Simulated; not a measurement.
# Al2LuGe2, r2SCAN: a self-consistent calculation at fixed positions

Program: an electronic-structure code (development build), plane waves with its own PAW datasets. The cell is a slab in vacuum. It was generated, and needn't be a real material.

## Input

Lengths are in Å, energies in eV and positions fractional. Keys for the starting density, mixing and convergence are left out.

```yaml
crystal:
  lattice:
    - [4.168444, 0.0, 0.0]
    - [-0.030237, 6.571808, 0.0]
    - [0.0, 0.0, 19.42726483]
  atoms:
    - { symbol: Al, position: [0.935408, 0.374116, 0.56247058] }
    - { symbol: Al, position: [0.448261, 0.636483, 0.4968153] }
    - { symbol: Lu, position: [0.907549, 0.997135, 0.43752942] }
    - { symbol: Ge, position: [0.922631, 0.744508, 0.55489231] }
    - { symbol: Ge, position: [0.396558, 0.249732, 0.50069917] }
kpoints:
  mp_grid: { grid: [4, 3, 1], shift: [0.5, 0.5, 0.0] }
magnetization:
  spin_polarized: false
scf:
  occupations: { method: gaussian, width: 0.2902 }
  lower_state_search: "off"
hamiltonian:
  pseudopotentials: { kind: paw }
  xc: r2scan
efield:
  axis: 3
  dipole_correction: true
basis:
  ecutwfc: 500
```

## Result

- Free energy: -24427.8265 eV per cell, -4885.5653 eV per atom (its zero depends on the PAW datasets)
- Energy extrapolated to zero smearing: -24427.7722 eV per cell
- Valence electrons: 59
- k-points at the start of the run: 6
- Spin: not polarised

Electrons near each atom are the smooth valence density's integral over a sphere (radii in Å: Al 1.40, Lu 1.40, Ge 1.40). The spheres may overlap, only waves up to 11 Å⁻¹ are summed, and the values aren't ionic charges.

| Atom | Electrons |
|---|---|
| Al 1 | 1.99 |
| Al 2 | 2.08 |
| Lu 3 | 22.69 |
| Ge 4 | 13.07 |
| Ge 5 | 13.08 |

Long-wave Fourier components of the smooth valence density, as its integral over the cell times exp(-iG·r), in electrons:

| h k l | d, Å | Re | Im |
|---|---|---|---|
| 0 0 1 | 19.427 | -55.3 | -3.60 |
| 0 0 2 | 9.714 | 45.1 | 6.41 |
| 0 1 0 | 6.572 | 19.2 | 0.63 |
| 0 0 3 | 6.476 | -31.1 | -7.90 |
| 0 1 1 | 6.225 | -21.1 | -8.96 |
| 0 1 -1 | 6.225 | -14.1 | 9.14 |
| 0 1 2 | 5.443 | 19.6 | 14.1 |
| 0 1 -2 | 5.443 | 6.50 | -18.3 |
| 0 0 4 | 4.857 | 16.1 | 7.79 |
| 0 1 3 | 4.613 | -15.1 | -15.2 |
| 0 1 -3 | 4.613 | 2.09 | 25.2 |
| 1 0 0 | 4.168 | 17.3 | 9.28 |
| 1 0 1 | 4.076 | -13.2 | -10.6 |
| 1 0 -1 | 4.076 | -17.5 | -5.63 |

This state isn't known to be the ground state.
